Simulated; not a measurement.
# Mn2P4K4, r2SCAN: a self-consistent calculation at fixed positions

Program: an electronic-structure code (development build), plane waves with its own PAW datasets. The cell is a known structure type with other elements put in, at an estimated volume. It was generated, and needn't be a real material.

## Input

Lengths are in Å, energies in eV and positions fractional. Keys for the starting density, mixing and convergence are left out.

```yaml
crystal:
  lattice:
    - [0.0, 0.0, 6.12162]
    - [6.867628, 0.0, 0.0]
    - [3.433814, 6.25933, -3.06081]
  atoms:
    - { symbol: Mn, position: [0.25, 0.0, 0.0] }
    - { symbol: Mn, position: [0.75, 0.0, 0.0] }
    - { symbol: P, position: [0.8965, 0.2988, 0.793] }
    - { symbol: P, position: [0.1035, 0.7012, 0.207] }
    - { symbol: P, position: [0.6035, 0.0918, 0.207] }
    - { symbol: P, position: [0.3965, 0.9082, 0.793] }
    - { symbol: K, position: [0.1478, 0.1972, 0.2956] }
    - { symbol: K, position: [0.8522, 0.8028, 0.7044] }
    - { symbol: K, position: [0.3522, 0.4928, 0.7044] }
    - { symbol: K, position: [0.6478, 0.5072, 0.2956] }
kpoints:
  mp_grid: { grid: [4, 3, 3], shift: [0.5, 0.0, 0.0] }
magnetization:
  spin_polarized: false
scf:
  occupations: { method: cold, width: 0.1272 }
  lower_state_search: "off"
hamiltonian:
  pseudopotentials: { kind: paw }
  xc: r2scan
basis:
  ecutwfc: 500
```

## Result

- Free energy: -17016.5377 eV per cell, -1701.6538 eV per atom (its zero depends on the PAW datasets)
- Energy extrapolated to zero smearing: -17016.5243 eV per cell
- Valence electrons: 86
- k-points at the start of the run: 12
- Spin: not polarised

Electrons near each atom are the smooth valence density's integral over a sphere (radii in Å: Mn 1.40, P 1.39, K 1.40). The spheres may overlap, only waves up to 11 Å⁻¹ are summed, and the values aren't ionic charges.

| Atom | Electrons |
|---|---|
| Mn 1 | 14.44 |
| Mn 2 | 14.44 |
| P 3 | 4.41 |
| P 4 | 4.41 |
| P 5 | 4.41 |
| P 6 | 4.41 |
| K 7 | 7.87 |
| K 8 | 7.87 |
| K 9 | 7.87 |
| K 10 | 7.87 |

Long-wave Fourier components of the smooth valence density, as its integral over the cell times exp(-iG·r), in electrons:

| h k l | d, Å | Re | Im |
|---|---|---|---|
| 0 0 1 | 6.259 | 23.1 | 0.00 |
| 0 1 0 | 6.021 | 21.3 | 0.00 |
| 0 1 1 | 6.021 | 21.3 | 0.00 |
| 1 1 1 | 3.691 | -9.30 | 0.00 |
| 1 1 -1 | 3.691 | 9.30 | 0.00 |
| 1 -1 0 | 3.691 | 9.30 | 0.00 |
| 1 -1 -2 | 3.691 | -9.30 | 0.00 |
| 0 1 2 | 3.566 | 33.5 | 0.00 |
| 0 1 -1 | 3.566 | 33.5 | 0.00 |
| 0 2 1 | 3.434 | 6.66 | 0.00 |
| 0 0 2 | 3.130 | -3.12 | 0.00 |
| 2 0 -1 | 3.061 | 7.10 | 0.00 |
| 0 2 0 | 3.011 | 21.2 | 0.00 |
| 0 2 2 | 3.011 | 21.2 | 0.00 |

This state isn't known to be the ground state.
